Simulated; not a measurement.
# F4S4Cd6, a composed functional: a self-consistent calculation at fixed positions

Program: an electronic-structure code (development build), plane waves with its own PAW datasets. The cell is a slab in vacuum. It was generated, and needn't be a real material.

## Input

Lengths are in Å, energies in eV and positions fractional. Keys for the starting density, mixing and convergence are left out.

```yaml
crystal:
  lattice:
    - [6.875871, 0.0, 0.0]
    - [-2.414997, -6.735989, 0.0]
    - [0.0, 0.0, 21.67764644]
  atoms:
    - { symbol: F, position: [0.970013, 0.962935, 0.43599449] }
    - { symbol: F, position: [0.42203, 0.341706, 0.41976505] }
    - { symbol: F, position: [0.098541, 0.700603, 0.54111043] }
    - { symbol: F, position: [0.688829, 0.223775, 0.53380852] }
    - { symbol: S, position: [0.209722, 0.248861, 0.57133553] }
    - { symbol: S, position: [0.43652, 0.856872, 0.41851721] }
    - { symbol: S, position: [0.595578, 0.70272, 0.54319747] }
    - { symbol: S, position: [0.954616, 0.487691, 0.39210899] }
    - { symbol: Cd, position: [0.864213, 0.006529, 0.57049427] }
    - { symbol: Cd, position: [0.744695, 0.155418, 0.40047979] }
    - { symbol: Cd, position: [0.132952, 0.415879, 0.48024337] }
    - { symbol: Cd, position: [0.717939, 0.513839, 0.60789101] }
    - { symbol: Cd, position: [0.311861, 0.009071, 0.50621622] }
    - { symbol: Cd, position: [0.798832, 0.602818, 0.46686613] }
kpoints:
  mp_grid: { grid: [3, 3, 1], shift: [0.0, 0.5, 0.0] }
magnetization:
  spin_polarized: false
scf:
  occupations: { method: methfessel_paxton, width: 0.0114 }
  lower_state_search: "off"
hamiltonian:
  pseudopotentials: { kind: paw }
  xc:
    exchange: { pbe: { weight: 1.0, kappa: 0.541, mu: 0.2406 } }
    correlation: pbe
efield:
  axis: 3
  dipole_correction: true
  amplitude: 0.238
basis:
  ecutwfc: 420
```

## Result

- Free energy: -56419.3781 eV per cell, -4029.9556 eV per atom (its zero depends on the PAW datasets)
- Energy extrapolated to zero smearing: -56419.3781 eV per cell
- Valence electrons: 172
- k-points at the start of the run: 5
- Spin: not polarised

Electrons near each atom are the smooth valence density's integral over a sphere (radii in Å: F 0.96, S 1.32, Cd 1.40). The spheres may overlap, only waves up to 11 Å⁻¹ are summed, and the values aren't ionic charges.

| Atom | Electrons |
|---|---|
| F 1 | 6.61 |
| F 2 | 6.59 |
| F 3 | 6.63 |
| F 4 | 6.62 |
| S 5 | 5.31 |
| S 6 | 5.12 |
| S 7 | 5.37 |
| S 8 | 5.46 |
| Cd 9 | 18.71 |
| Cd 10 | 18.70 |
| Cd 11 | 18.67 |
| Cd 12 | 18.65 |
| Cd 13 | 18.62 |
| Cd 14 | 18.81 |

Long-wave Fourier components of the smooth valence density, as its integral over the cell times exp(-iG·r), in electrons:

| h k l | d, Å | Re | Im |
|---|---|---|---|
| 0 0 1 | 21.678 | -155 | -1.99 |
| 0 0 2 | 10.839 | 111 | 3.42 |
| 0 0 3 | 7.226 | -56.7 | -4.01 |
| 0 1 0 | 6.736 | -3.32 | -14.4 |
| 1 0 0 | 6.473 | 19.2 | 33.8 |
| 0 1 1 | 6.433 | -6.26 | 7.96 |
| 0 1 -1 | 6.433 | 9.76 | 15.2 |
| 1 0 1 | 6.202 | -22.1 | -25.3 |
| 1 0 -1 | 6.202 | -14.5 | -25.6 |
| 1 -1 0 | 5.733 | -1.94 | -13.3 |
| 0 1 2 | 5.721 | 14.0 | -1.51 |
| 0 1 -2 | 5.721 | -10.8 | -7.03 |
| 1 0 2 | 5.557 | 21.7 | 3.60 |
| 1 0 -2 | 5.557 | 9.89 | 4.99 |

This state isn't known to be the ground state.
